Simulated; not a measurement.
# Fe2NdSn2, PBE: a self-consistent calculation at fixed positions

Program: an electronic-structure code (development build), plane waves with its own PAW datasets. The cell is a known structure type with other elements put in, at an estimated volume. It was generated, and needn't be a real material.

## Input

Lengths are in Å, energies in eV and positions fractional. Keys for the starting density, mixing and convergence are left out.

```yaml
crystal:
  lattice:
    - [4.38861644, 0.0, 0.0]
    - [-2.19430822, 3.80065803, 0.0]
    - [0.0, 0.0, 6.97853341]
  atoms:
    - { symbol: Fe, position: [0.3333, 0.6667, 0.6415], spin: 4.82 }
    - { symbol: Fe, position: [0.6667, 0.3333, 0.3585], spin: -4.82 }
    - { symbol: Nd, position: [0.0, 0.0, 0.0], spin: 5.0 }
    - { symbol: Sn, position: [0.3333, 0.6667, 0.25137] }
    - { symbol: Sn, position: [0.6667, 0.3333, 0.74863] }
kpoints:
  mp_grid: { grid: [5, 5, 3], shift: [0.0, 0.0, 0.5] }
magnetization:
  spin_polarized: true
scf:
  occupations: { method: fermi_dirac, width: 0.0118 }
  lower_state_search: "off"
hamiltonian:
  pseudopotentials: { kind: paw }
  xc: pbe
basis:
  ecutwfc: 420
```

## Result

- Free energy: -28339.3639 eV per cell, -5667.8728 eV per atom (its zero depends on the PAW datasets)
- Valence electrons: 74
- Spin: collinear
- Total spin moment of the cell: about 3.3 μB

Electrons near each atom are the smooth valence density's integral over a sphere (radii in Å: Fe 1.40, Nd 1.40, Sn 1.40). The spheres may overlap, only waves up to 11 Å⁻¹ are summed, and the values aren't ionic charges. The spin moments are the program's own, from other spheres that don't overlap.

| Atom | Electrons | Spin moment, μB |
|---|---|---|
| Fe 1 | 15.31 | 2.71 |
| Fe 2 | 15.31 | -2.74 |
| Nd 3 | 11.59 | 3.19 |
| Sn 4 | 12.50 | 0.02 |
| Sn 5 | 12.50 | -0.03 |

Long-wave Fourier components of the smooth valence density, as its integral over the cell times exp(-iG·r), in electrons:

| h k l | d, Å | Re | Im |
|---|---|---|---|
| 0 0 1 | 6.979 | -7.12 | 0.00 |
| 0 1 0 | 3.801 | -14.1 | 0.00 |
| 1 0 0 | 3.801 | -14.1 | 0.00 |
| 1 -1 0 | 3.801 | -14.1 | 0.00 |
| 0 0 2 | 3.489 | -15.7 | 0.00 |
| 0 1 1 | 3.338 | 14.2 | -0.01 |
| 0 1 -1 | 3.338 | 15.8 | 0.00 |
| 1 0 1 | 3.338 | 15.8 | 0.00 |
| 1 0 -1 | 3.338 | 14.2 | 0.01 |
| 1 -1 1 | 3.338 | 14.2 | -0.01 |
| 1 -1 -1 | 3.338 | 15.8 | 0.00 |
| 0 1 2 | 2.570 | 31.7 | 0.01 |
| 0 1 -2 | 2.570 | -2.74 | 0.00 |
| 1 0 2 | 2.570 | -2.74 | 0.00 |

A later search on this cell and these settings reached a state 14 meV per atom lower, so the state above isn't the ground state. An open f shell has many self-consistent states, and a run often ends in a higher one.
